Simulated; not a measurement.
# Sr2Cd4, r2SCAN: a self-consistent calculation at fixed positions

Program: an electronic-structure code (development build), plane waves with its own PAW datasets. The cell is strained, with displaced atoms. It was generated, and needn't be a real material.

## Input

Lengths are in Å, energies in eV and positions fractional. Keys for the starting density, mixing and convergence are left out.

```yaml
crystal:
  lattice:
    - [-2.440231, 3.805537, 4.269127]
    - [5.172682, 0.016692, 0.158665]
    - [2.466721, 3.930174, -4.371413]
  atoms:
    - { symbol: Sr, position: [0.299585, 0.015315, 0.21104] }
    - { symbol: Sr, position: [0.672283, 0.943358, 0.800664] }
    - { symbol: Cd, position: [0.844546, 0.331216, 0.20917] }
    - { symbol: Cd, position: [0.279674, 0.374938, 0.59022] }
    - { symbol: Cd, position: [0.146106, 0.718374, 0.790335] }
    - { symbol: Cd, position: [0.708146, 0.649048, 0.395009] }
kpoints:
  mp_grid: { grid: [3, 4, 3], shift: [0.0, 0.0, 0.5] }
magnetization:
  spin_polarized: false
scf:
  occupations: { method: fermi_dirac }
  lower_state_search: "off"
hamiltonian:
  pseudopotentials: { kind: paw }
  xc: r2scan
basis:
  ecutwfc: 500
```

## Result

- Free energy: -40184.7141 eV per cell, -6697.4524 eV per atom (its zero depends on the PAW datasets)
- Energy extrapolated to zero smearing: -40184.6490 eV per cell
- Valence electrons: 100
- k-points at the start of the run: 19
- Spin: not polarised

Electrons near each atom are the smooth valence density's integral over a sphere (radii in Å: Sr 1.40, Cd 1.40). The spheres may overlap, only waves up to 11 Å⁻¹ are summed, and the values aren't ionic charges.

| Atom | Electrons |
|---|---|
| Sr 1 | 8.01 |
| Sr 2 | 8.01 |
| Cd 3 | 18.76 |
| Cd 4 | 18.77 |
| Cd 5 | 18.77 |
| Cd 6 | 18.78 |

Long-wave Fourier components of the smooth valence density, as the integral over the cell of the density times exp(-iG·r), in electrons:

| h k l | d, Å | Re | Im |
|---|---|---|---|
| 0 0 1 | 5.880 | -15.9 | -1.51 |
| 1 0 0 | 5.732 | 6.85 | -0.23 |
| 0 1 0 | 4.576 | -20.1 | 5.15 |
| 1 0 -1 | 4.392 | -23.3 | 0.80 |
| 1 -1 -1 | 4.339 | -19.3 | -4.06 |
| 0 1 1 | 4.311 | 0.25 | 4.13 |
| 1 -1 0 | 4.280 | -4.47 | -2.41 |
| 1 0 1 | 3.867 | 40.4 | 2.25 |
| 0 1 -1 | 3.170 | 29.9 | -3.14 |
| 1 1 0 | 3.134 | -6.53 | -2.56 |
| 1 -1 -2 | 3.022 | 21.3 | 3.60 |
| 2 -1 -1 | 2.971 | -16.4 | -0.41 |
| 1 -1 1 | 2.963 | -34.8 | -3.49 |
| 1 1 1 | 2.944 | -25.1 | 0.69 |

This state isn't known to be the ground state.
